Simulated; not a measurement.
# Ho4Co8, PBE: a self-consistent calculation at fixed positions

Program: an electronic-structure code (development build), plane waves with its own PAW datasets. The cell is a known structure type with other elements put in, at an estimated volume. It was generated, and needn't be a real material.

## Input

Lengths are in Å, energies in eV and positions fractional. Keys for the starting density, mixing and convergence are left out.

```yaml
crystal:
  lattice:
    - [3.65343358, 3.65343358, 7.30686716]
    - [-3.65343358, 3.65343358, 0.0]
    - [3.65343358, 3.65343358, 0.0]
  atoms:
    - { symbol: Ho, position: [0.125, 0.0, 0.125], spin: 4.0 }
    - { symbol: Ho, position: [0.625, 0.5, 0.125], spin: 4.0 }
    - { symbol: Ho, position: [0.375, 0.5, 0.875], spin: 4.0 }
    - { symbol: Ho, position: [0.875, 0.0, 0.875], spin: 4.0 }
    - { symbol: Co, position: [0.0, 0.5, 0.5], spin: 3.0 }
    - { symbol: Co, position: [0.5, 0.0, 0.5], spin: 3.0 }
    - { symbol: Co, position: [0.25, 0.75, 0.5], spin: 3.0 }
    - { symbol: Co, position: [0.75, 0.25, 0.5], spin: 3.0 }
    - { symbol: Co, position: [0.0, 0.5, 0.0], spin: 3.0 }
    - { symbol: Co, position: [0.5, 0.0, 0.0], spin: 3.0 }
    - { symbol: Co, position: [0.25, 0.25, 0.5], spin: 3.0 }
    - { symbol: Co, position: [0.75, 0.75, 0.5], spin: 3.0 }
kpoints:
  mp_grid: { grid: [3, 4, 4], shift: [0.0, 0.5, 0.0] }
magnetization:
  spin_polarized: true
scf:
  occupations: { method: methfessel_paxton, width: 0.0117 }
hamiltonian:
  pseudopotentials: { kind: paw }
  xc: pbe
basis:
  ecutwfc: 420
```

## Result

- Free energy: -86287.8852 eV per cell, -7190.6571 eV per atom (its zero depends on the PAW datasets)
- Energy extrapolated to zero smearing: -86287.8852 eV per cell
- Valence electrons: 220
- k-points at the start of the run: 24 (the crystal's symmetry wasn't imposed)
- Spin: collinear

Electrons near each atom are the smooth valence density's integral over a sphere (radii in Å: Ho 1.40, Co 1.39). The spheres may overlap, only waves up to 11 Å⁻¹ are summed, and the values aren't ionic charges. The spin moments are the program's own, from other spheres that don't overlap.

| Atom | Electrons | Spin moment, μB |
|---|---|---|
| Ho 1 | 19.01 | 3.55 |
| Ho 2 | 19.01 | 3.55 |
| Ho 3 | 19.01 | 3.55 |
| Ho 4 | 19.01 | 3.55 |
| Co 5 | 16.64 | 1.33 |
| Co 6 | 16.64 | 1.33 |
| Co 7 | 16.64 | 1.34 |
| Co 8 | 16.64 | 1.34 |
| Co 9 | 16.64 | 1.35 |
| Co 10 | 16.64 | 1.35 |
| Co 11 | 16.64 | 1.34 |
| Co 12 | 16.64 | 1.34 |

Long-wave Fourier components of the smooth valence density, as its integral over the cell times exp(-iG·r), in electrons:

| h k l | d, Å | Re | Im |
|---|---|---|---|
| 0 0 1 | 4.219 | -11.7 | 0.00 |
| 1 1 0 | 4.219 | -11.7 | 0.00 |
| 1 -1 0 | 4.219 | -11.7 | 0.00 |
| 2 0 1 | 4.219 | 11.7 | 0.00 |
| 3 1 1 | 2.583 | -48.0 | 0.00 |
| 3 -1 1 | 2.583 | -48.0 | 0.00 |
| 0 2 0 | 2.583 | 48.0 | 0.00 |
| 1 1 -1 | 2.583 | 48.0 | 0.00 |
| 1 -1 -1 | 2.583 | 48.0 | 0.00 |
| 2 0 2 | 2.583 | -48.0 | 0.00 |
| 3 1 2 | 2.203 | -70.6 | 0.00 |
| 3 -1 2 | 2.203 | -70.6 | 0.00 |
| 0 2 1 | 2.203 | 70.7 | 0.00 |
| 0 2 -1 | 2.203 | 70.7 | 0.00 |

This state isn't known to be the ground state. An open f shell has many self-consistent states, and a run often ends in a higher one.
